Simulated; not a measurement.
# O3LaV, PBE with spin-orbit coupling: a self-consistent calculation at fixed positions

Program: an electronic-structure code (development build), plane waves with its own PAW datasets. The cell is strained, with displaced atoms. It was generated, and needn't be a real material.

## Input

Lengths are in Å, energies in eV and positions fractional. Keys for the starting density, mixing and convergence are left out.

```yaml
crystal:
  lattice:
    - [3.980358, 0.075597, 0.084634]
    - [0.075597, 3.966666, 0.009263]
    - [0.084634, 0.009263, 3.992883]
  atoms:
    - { symbol: O, position: [0.501129, 0.502673, 0.991014] }
    - { symbol: O, position: [0.993249, 0.514758, 0.494824] }
    - { symbol: O, position: [0.495858, 0.002499, 0.497703] }
    - { symbol: La, position: [0.009911, 0.994449, 0.996831] }
    - { symbol: V, position: [0.509628, 0.496649, 0.504919], spin: 2, spin_axis: [-0.63845, -0.33463, -0.69311] }
kpoints:
  mp_grid: { grid: [5, 5, 5], shift: [0.5, 0.0, 0.5] }
magnetization:
  noncollinear: true
  spin_orbit: true
scf:
  occupations: { method: gaussian, width: 0.1035 }
hamiltonian:
  pseudopotentials: { kind: paw_fr }
  xc: pbe
basis:
  ecutwfc: 420
```

## Result

- Free energy: -10876.9166 eV per cell, -2175.3833 eV per atom (its zero depends on the PAW datasets)
- Energy extrapolated to zero smearing: -10876.9058 eV per cell
- Valence electrons: 42
- k-points at the start of the run: 125
- Spin: spinor wavefunctions
- Total spin moment of the cell: about (-1.3, -0.7, -1.4) μB

Electrons near each atom are the smooth valence density's integral over a sphere (radii in Å: O 0.95, La 1.40, V 1.40). The spheres may overlap, only waves up to 11 Å⁻¹ are summed, and the values aren't ionic charges. The spin moments are the program's own, under a smooth weight round each atom that overlaps its neighbours', so an atom can show some of a neighbour's spin and they needn't add up to the total.

| Atom | Electrons | Spin moment (x, y, z), μB |
|---|---|---|
| O 1 | 5.70 | -0.11, -0.06, -0.12 |
| O 2 | 5.70 | -0.11, -0.06, -0.12 |
| O 3 | 5.70 | -0.11, -0.06, -0.12 |
| La 4 | 8.08 | -0.05, -0.03, -0.06 |
| V 5 | 13.07 | -0.96, -0.51, -1.05 |

Long-wave Fourier components of the smooth valence density, as the integral over the cell of the density times exp(-iG·r), in electrons:

| h k l | d, Å | Re | Im |
|---|---|---|---|
| 0 0 1 | 3.990 | -9.08 | 0.47 |
| 1 0 0 | 3.975 | -9.07 | 0.34 |
| 0 1 0 | 3.965 | -9.05 | 0.49 |
| 1 0 1 | 2.878 | 7.36 | -1.28 |
| 1 1 0 | 2.862 | 7.32 | -0.35 |
| 0 1 1 | 2.817 | 7.15 | -0.31 |
| 0 1 -1 | 2.808 | 7.10 | 0.38 |
| 1 0 -1 | 2.759 | 6.95 | -0.23 |
| 1 -1 0 | 2.756 | 6.95 | -1.70 |
| 1 1 1 | 2.363 | 6.79 | 0.62 |
| 1 -1 1 | 2.296 | 6.40 | 1.64 |
| 1 1 -1 | 2.290 | 6.37 | -0.65 |
| 1 -1 -1 | 2.239 | 6.10 | 0.38 |
| 0 0 2 | 1.995 | 16.1 | 0.33 |

This state isn't known to be the ground state.
